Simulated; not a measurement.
# Si2Fe2O6, r2SCAN +U: a self-consistent calculation at fixed positions

Program: an electronic-structure code (development build), plane waves with its own PAW datasets. The cell is a known structure type with other elements put in, at an estimated volume. It was generated, and needn't be a real material.

## Input

Lengths are in Å, energies in eV and positions fractional. Keys for the starting density, mixing and convergence are left out.

```yaml
crystal:
  lattice:
    - [3.46038785, 0.0, 0.0]
    - [0.0, 3.46038785, 0.0]
    - [0.0, 0.0, 6.9207757]
  atoms:
    - { symbol: Si, position: [0.5, 0.5, 0.25] }
    - { symbol: Si, position: [0.5, 0.5, 0.75] }
    - { symbol: Fe, position: [0.0, 0.0, 0.0], spin: 4.0 }
    - { symbol: Fe, position: [0.0, 0.0, 0.5], spin: 4.0 }
    - { symbol: O, position: [0.0, 0.0, 0.25] }
    - { symbol: O, position: [0.0, 0.0, 0.75] }
    - { symbol: O, position: [0.5, 0.0, 0.0] }
    - { symbol: O, position: [0.5, 0.0, 0.5] }
    - { symbol: O, position: [0.0, 0.5, 0.0] }
    - { symbol: O, position: [0.0, 0.5, 0.5] }
kpoints:
  mp_grid: { grid: [5, 5, 3], shift: [0.5, 0.5, 0.5] }
magnetization:
  spin_polarized: true
scf:
  occupations: { method: fermi_dirac }
hamiltonian:
  pseudopotentials: { kind: paw }
  xc: r2scan
  hubbard: { projectors: atomic, sites: [{ species: Fe, l: d, u_eff: 6.91 }] }
basis:
  ecutwfc: 500
```

## Result

- Free energy: -13639.6542 eV per cell, -1363.9654 eV per atom (its zero depends on the PAW datasets)
- Energy extrapolated to zero smearing: -13639.6166 eV per cell
- Valence electrons: 76
- k-points at the start of the run: 38 (the crystal's symmetry wasn't imposed)
- Spin: collinear
- Total spin moment of the cell: about 6.3 μB

Electrons near each atom are the smooth valence density's integral over a sphere (radii in Å: Si 1.40, Fe 1.40, O 0.95). The spheres may overlap, only waves up to 11 Å⁻¹ are summed, and the values aren't ionic charges. The spin moments are the program's own, from other spheres that don't overlap.

| Atom | Electrons | Spin moment, μB |
|---|---|---|
| Si 1 | 2.81 | 0.00 |
| Si 2 | 2.81 | 0.00 |
| Fe 3 | 19.46 | 2.20 |
| Fe 4 | 19.35 | 3.23 |
| O 5 | 5.93 | 0.01 |
| O 6 | 5.93 | 0.01 |
| O 7 | 5.93 | -0.03 |
| O 8 | 5.95 | 0.05 |
| O 9 | 5.93 | -0.03 |
| O 10 | 5.95 | 0.05 |

Long-wave Fourier components of the smooth valence density, as the integral over the cell of the density times exp(-iG·r), in electrons:

| h k l | d, Å | Re | Im |
|---|---|---|---|
| 0 0 1 | 6.921 | 0.06 | 0.00 |
| 0 0 2 | 3.460 | 31.0 | 0.00 |
| 0 1 0 | 3.460 | 31.1 | 0.00 |
| 1 0 0 | 3.460 | 31.1 | 0.00 |
| 0 1 1 | 3.095 | 0.11 | 0.00 |
| 0 1 -1 | 3.095 | 0.11 | 0.00 |
| 1 0 1 | 3.095 | 0.11 | 0.00 |
| 1 0 -1 | 3.095 | 0.11 | 0.00 |
| 0 1 2 | 2.447 | 12.8 | 0.00 |
| 0 1 -2 | 2.447 | 12.8 | 0.00 |
| 1 0 2 | 2.447 | 12.8 | 0.00 |
| 1 0 -2 | 2.447 | 12.8 | 0.00 |
| 1 1 0 | 2.447 | 12.9 | 0.00 |
| 1 -1 0 | 2.447 | 12.7 | 0.00 |

This state isn't known to be the ground state.
